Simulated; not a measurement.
# Pd3Tb, BLYP +U with spin-orbit coupling: a self-consistent calculation at fixed positions

Program: an electronic-structure code (development build), plane waves with its own PAW datasets. The cell matches entry 1523779 of the Crystallography Open Database, at 1.015 times its volume per atom.

## Input

Lengths are in Å, energies in eV and positions fractional. Keys for the starting density, mixing and convergence are left out.

```yaml
crystal:
  lattice:
    - [4.097581, 0.0, 0.0]
    - [0.0, 4.097581, 0.0]
    - [0.0, 0.0, 4.097581]
  atoms:
    - { symbol: Pd, position: [0.0, 0.5, 0.5] }
    - { symbol: Pd, position: [0.5, 0.0, 0.5] }
    - { symbol: Pd, position: [0.5, 0.5, 0.0] }
    - { symbol: Tb, position: [0.0, 0.0, 0.0] }
kpoints:
  mp_grid: { grid: [5, 5, 5], shift: [0.5, 0.5, 0.5] }
magnetization:
  noncollinear: true
  spin_orbit: true
scf:
  occupations: { method: fermi_dirac, width: 0.123 }
hamiltonian:
  pseudopotentials: { kind: paw_fr }
  xc: blyp
  hubbard:
    projectors: all-electron-ortho-atomic
    sites: [{ species: Tb, l: f, u_eff: 7.29 }]
basis:
  ecutwfc: 420
```

## Result

- Free energy: -30943.4771 eV per cell, -7735.8693 eV per atom (its zero depends on the PAW datasets)
- Energy extrapolated to zero smearing: -30943.4326 eV per cell
- Valence electrons: 73
- k-points at the start of the run: 63 (the crystal's symmetry wasn't imposed)
- Spin: spinor wavefunctions, with every site's spin moment under 0.01 μB

Electrons near each atom are the smooth valence density's integral over a sphere (radii in Å: Pd 1.40, Tb 1.40). The spheres may overlap, only waves up to 11 Å⁻¹ are summed, and the values aren't ionic charges.

| Atom | Electrons |
|---|---|
| Pd 1 | 17.38 |
| Pd 2 | 17.38 |
| Pd 3 | 17.38 |
| Tb 4 | 16.91 |

Eigenvalues of the Hubbard occupation matrices (spin and orbital together):

- Tb 4 4f: 0.01 0.01 0.01 0.01 0.01 0.01 1.00 1.00 1.00 1.00 1.00 1.00 1.00 1.00

Long-wave Fourier components of the smooth valence density, as its integral over the cell times exp(-iG·r), in electrons:

| h k l | d, Å | Re | Im |
|---|---|---|---|
| 0 0 1 | 4.098 | -0.13 | 0.00 |
| 0 1 0 | 4.098 | -0.13 | 0.00 |
| 1 0 0 | 4.098 | -0.13 | 0.00 |
| 0 1 1 | 2.897 | -0.17 | 0.00 |
| 0 1 -1 | 2.897 | -0.17 | 0.00 |
| 1 0 1 | 2.897 | -0.17 | 0.00 |
| 1 0 -1 | 2.897 | -0.17 | 0.00 |
| 1 1 0 | 2.897 | -0.17 | 0.00 |
| 1 -1 0 | 2.897 | -0.17 | 0.00 |
| 1 1 1 | 2.366 | 37.0 | 0.00 |
| 1 1 -1 | 2.366 | 37.0 | 0.00 |
| 1 -1 1 | 2.366 | 37.0 | 0.00 |
| 1 -1 -1 | 2.366 | 37.0 | 0.00 |
| 0 0 2 | 2.049 | 30.8 | 0.00 |

A later search on this cell and these settings reached a state 1227 meV per atom lower, so the state above isn't the ground state. An open f shell has many self-consistent states, and a run often ends in a higher one.
